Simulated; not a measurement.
# Gd2Ge2Ti2, a composed functional: a self-consistent calculation at fixed positions

Program: an electronic-structure code (development build), plane waves with its own PAW datasets. The cell is strained, with displaced atoms. It was generated, and needn't be a real material.

## Input

Lengths are in Å, energies in eV and positions fractional. Keys for the starting density, mixing and convergence are left out.

```yaml
crystal:
  lattice:
    - [0.026387, 3.86341, 0.069889]
    - [3.999947, 0.026387, 0.054445]
    - [1.909829, 1.812248, -7.21994]
  atoms:
    - { symbol: Gd, position: [0.308444, 0.292969, 0.349245], spin: -7.0 }
    - { symbol: Gd, position: [0.698222, 0.725541, 0.650733], spin: 7.0 }
    - { symbol: Ge, position: [0.127313, 0.143105, 0.718521] }
    - { symbol: Ge, position: [0.870671, 0.878024, 0.253822] }
    - { symbol: Ti, position: [0.556498, 0.94691, 0.991036], spin: -1.0 }
    - { symbol: Ti, position: [0.042226, 0.517414, 0.950849], spin: -1.0 }
kpoints:
  mp_grid: { grid: [3, 3, 2], shift: [0, 0, 0] }
magnetization:
  spin_polarized: true
scf:
  occupations: { method: fermi_dirac, width: 0.0792 }
hamiltonian:
  pseudopotentials: { kind: paw }
  xc: { preset: r2scan0, exx: 0.053 }
basis:
  ecutwfc: 500
```

## Result

The hybrid ran on the mesh above. Its free energy and density were then corrected to a 5×5×3 mesh, by adding the change that an r2SCAN run showed between the two meshes.

- Free energy: -32307.4616 eV per cell, -5384.5769 eV per atom (its zero depends on the PAW datasets)
- Valence electrons: 88
- k-points at the start of the run: 10
- Spin: collinear
- Total spin moment of the cell: about -18.0 μB

Electrons near each atom are the smooth valence density's integral over a sphere (radii in Å: Gd 1.40, Ge 1.40, Ti 1.40). The spheres may overlap, only waves up to 11 Å⁻¹ are summed, and the values aren't ionic charges. The spin moments are the program's own, from other spheres that don't overlap.

| Atom | Electrons | Spin moment, μB |
|---|---|---|
| Gd 1 | 15.91 | -7.16 |
| Gd 2 | 16.05 | -7.17 |
| Ge 3 | 13.59 | 0.10 |
| Ge 4 | 13.36 | 0.10 |
| Ti 5 | 11.01 | -0.92 |
| Ti 6 | 11.05 | -1.06 |

Long-wave Fourier components of the smooth valence density, as its integral over the cell times exp(-iG·r), in electrons:

| h k l | d, Å | Re | Im |
|---|---|---|---|
| 0 0 1 | 7.277 | -0.47 | 3.67 |
| 0 1 0 | 3.883 | 9.16 | 3.15 |
| 0 1 1 | 3.829 | -2.72 | 2.82 |
| 1 0 0 | 3.766 | 6.99 | 1.07 |
| 1 0 1 | 3.699 | 0.34 | 4.50 |
| 0 0 2 | 3.638 | -13.4 | 2.14 |
| 0 1 -1 | 3.128 | 4.00 | 6.48 |
| 1 0 -1 | 3.075 | 4.12 | -0.20 |
| 0 1 2 | 3.045 | 4.99 | -3.38 |
| 1 0 2 | 2.969 | 4.40 | 0.94 |
| 1 1 1 | 2.795 | 23.0 | -0.67 |
| 1 -1 0 | 2.760 | 25.7 | 7.41 |
| 1 1 0 | 2.650 | -29.4 | 3.86 |
| 1 -1 -1 | 2.587 | -20.4 | 6.86 |

This state isn't known to be the ground state.
